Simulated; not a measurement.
# Cu4AgN, a composed functional: a self-consistent calculation at fixed positions

Program: an electronic-structure code (development build), plane waves with its own PAW datasets. The cell is a known structure type with other elements put in, at an estimated volume. It was generated, and needn't be a real material.

## Input

Lengths are in Å, energies in eV and positions fractional. Keys for the starting density, mixing and convergence are left out.

```yaml
crystal:
  lattice:
    - [0.0, 3.31388103, 3.31388103]
    - [3.31388103, 0.0, 3.31388103]
    - [3.31388103, 3.31388103, 0.0]
  atoms:
    - { symbol: Cu, position: [0.625, 0.625, 0.625], spin: 1.0 }
    - { symbol: Cu, position: [0.125, 0.625, 0.625], spin: 1.0 }
    - { symbol: Cu, position: [0.625, 0.625, 0.125], spin: 1.0 }
    - { symbol: Cu, position: [0.625, 0.125, 0.625], spin: 1.0 }
    - { symbol: Ag, position: [0.0, 0.0, 0.0], spin: 0.0 }
    - { symbol: "N", position: [0.25, 0.25, 0.25], spin: 0.0 }
kpoints:
  mp_grid: { grid: [3, 3, 3], shift: [0, 0, 0] }
magnetization:
  spin_polarized: true
scf:
  occupations: { method: fermi_dirac }
hamiltonian:
  pseudopotentials: { kind: paw }
  xc: { preset: r2scan0, exx: 0.171 }
basis:
  ecutwfc: 500
```

## Result

The hybrid ran on the mesh above. Its free energy and density were then corrected to a 5×5×5 mesh, by adding the change that an r2SCAN run showed between the two meshes.

- Free energy: -34501.1287 eV per cell, -5750.1881 eV per atom (its zero depends on the PAW datasets)
- Valence electrons: 100
- k-points at the start of the run: 4
- Spin: collinear, with every site's spin moment under 0.01 μB

Electrons near each atom are the smooth valence density's integral over a sphere (radii in Å: Cu 1.40, Ag 1.40, N 1.02). The spheres may overlap, only waves up to 11 Å⁻¹ are summed, and the values aren't ionic charges.

| Atom | Electrons |
|---|---|
| Cu 1 | 18.79 |
| Cu 2 | 18.79 |
| Cu 3 | 18.79 |
| Cu 4 | 18.79 |
| Ag 5 | 18.07 |
| N 6 | 4.32 |

Long-wave Fourier components of the smooth valence density, as its integral over the cell times exp(-iG·r), in electrons:

| h k l | d, Å | Re | Im |
|---|---|---|---|
| 0 0 1 | 3.826 | -8.02 | 18.7 |
| 0 1 0 | 3.826 | -8.02 | 18.7 |
| 1 0 0 | 3.826 | -8.02 | 18.7 |
| 1 1 1 | 3.826 | -8.02 | -18.7 |
| 0 1 1 | 3.314 | 9.88 | 0.00 |
| 1 0 1 | 3.314 | 9.88 | 0.00 |
| 1 1 0 | 3.314 | 9.88 | 0.00 |
| 1 2 1 | 2.343 | 12.7 | 0.00 |
| 2 1 1 | 2.343 | 12.7 | 0.00 |
| 0 1 -1 | 2.343 | 12.7 | 0.00 |
| 1 0 -1 | 2.343 | 12.7 | 0.00 |
| 1 1 2 | 2.343 | 12.7 | 0.00 |
| 1 -1 0 | 2.343 | 12.7 | 0.00 |
| 0 1 2 | 1.998 | 24.5 | 18.1 |

This state isn't known to be the ground state.
